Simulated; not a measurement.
# Li4Si2Ba2, r2SCAN: a self-consistent calculation at fixed positions

Program: an electronic-structure code (development build), plane waves with its own PAW datasets. The cell is strained, with displaced atoms. It was generated, and needn't be a real material.

## Input

Lengths are in Å, energies in eV and positions fractional. Keys for the starting density, mixing and convergence are left out.

```yaml
crystal:
  lattice:
    - [4.667253, 0.030186, 0.024477]
    - [0.042986, 6.847789, -0.075813]
    - [0.032274, -0.070197, 6.331871]
  atoms:
    - { symbol: Li, position: [0.005079, 0.22924, 0.607131] }
    - { symbol: Li, position: [0.991184, 0.770839, 0.579172] }
    - { symbol: Li, position: [0.501154, 0.24311, 0.388626] }
    - { symbol: Li, position: [0.527008, 0.733483, 0.429423] }
    - { symbol: Si, position: [0.077419, 0.526356, 0.327501] }
    - { symbol: Si, position: [0.545429, 0.038668, 0.700328] }
    - { symbol: Ba, position: [0.947124, 0.009731, 0.084803] }
    - { symbol: Ba, position: [0.510171, 0.504853, 0.88718] }
kpoints:
  mp_grid: { grid: [4, 3, 3], shift: [0.0, 0.0, 0.5] }
magnetization:
  spin_polarized: false
scf:
  occupations: { method: fermi_dirac }
  lower_state_search: "off"
hamiltonian:
  pseudopotentials: { kind: paw }
  xc: r2scan
basis:
  ecutwfc: 500
```

## Result

- Free energy: -14029.3199 eV per cell, -1753.6650 eV per atom (its zero depends on the PAW datasets)
- Energy extrapolated to zero smearing: -14029.2985 eV per cell
- Valence electrons: 40
- k-points at the start of the run: 19
- Spin: not polarised

Electrons near each atom are the smooth valence density's integral over a sphere (radii in Å: Li 1.40, Si 1.40, Ba 1.40). The spheres may overlap, only waves up to 11 Å⁻¹ are summed, and the values aren't ionic charges.

| Atom | Electrons |
|---|---|
| Li 1 | 2.70 |
| Li 2 | 2.81 |
| Li 3 | 2.69 |
| Li 4 | 2.70 |
| Si 5 | 3.08 |
| Si 6 | 3.16 |
| Ba 7 | 7.37 |
| Ba 8 | 7.35 |

Long-wave Fourier components of the smooth valence density, as the integral over the cell of the density times exp(-iG·r), in electrons:

| h k l | d, Å | Re | Im |
|---|---|---|---|
| 0 1 0 | 6.846 | 0.45 | -0.51 |
| 0 0 1 | 6.330 | 0.96 | 1.37 |
| 0 1 -1 | 4.700 | 0.13 | 1.09 |
| 1 0 0 | 4.667 | -0.48 | 2.32 |
| 0 1 1 | 4.597 | 1.23 | -2.53 |
| 1 1 0 | 3.880 | 6.59 | 3.11 |
| 1 -1 0 | 3.833 | 6.82 | 2.37 |
| 1 0 1 | 3.776 | -0.65 | -2.89 |
| 1 0 -1 | 3.738 | 0.69 | 5.65 |
| 0 2 0 | 3.423 | 3.59 | -2.62 |
| 1 1 -1 | 3.313 | 5.67 | -0.66 |
| 1 -1 1 | 3.310 | 6.82 | 1.73 |
| 1 1 1 | 3.302 | 8.66 | 0.80 |
| 1 -1 -1 | 3.249 | 5.74 | 0.30 |

This state isn't known to be the ground state.
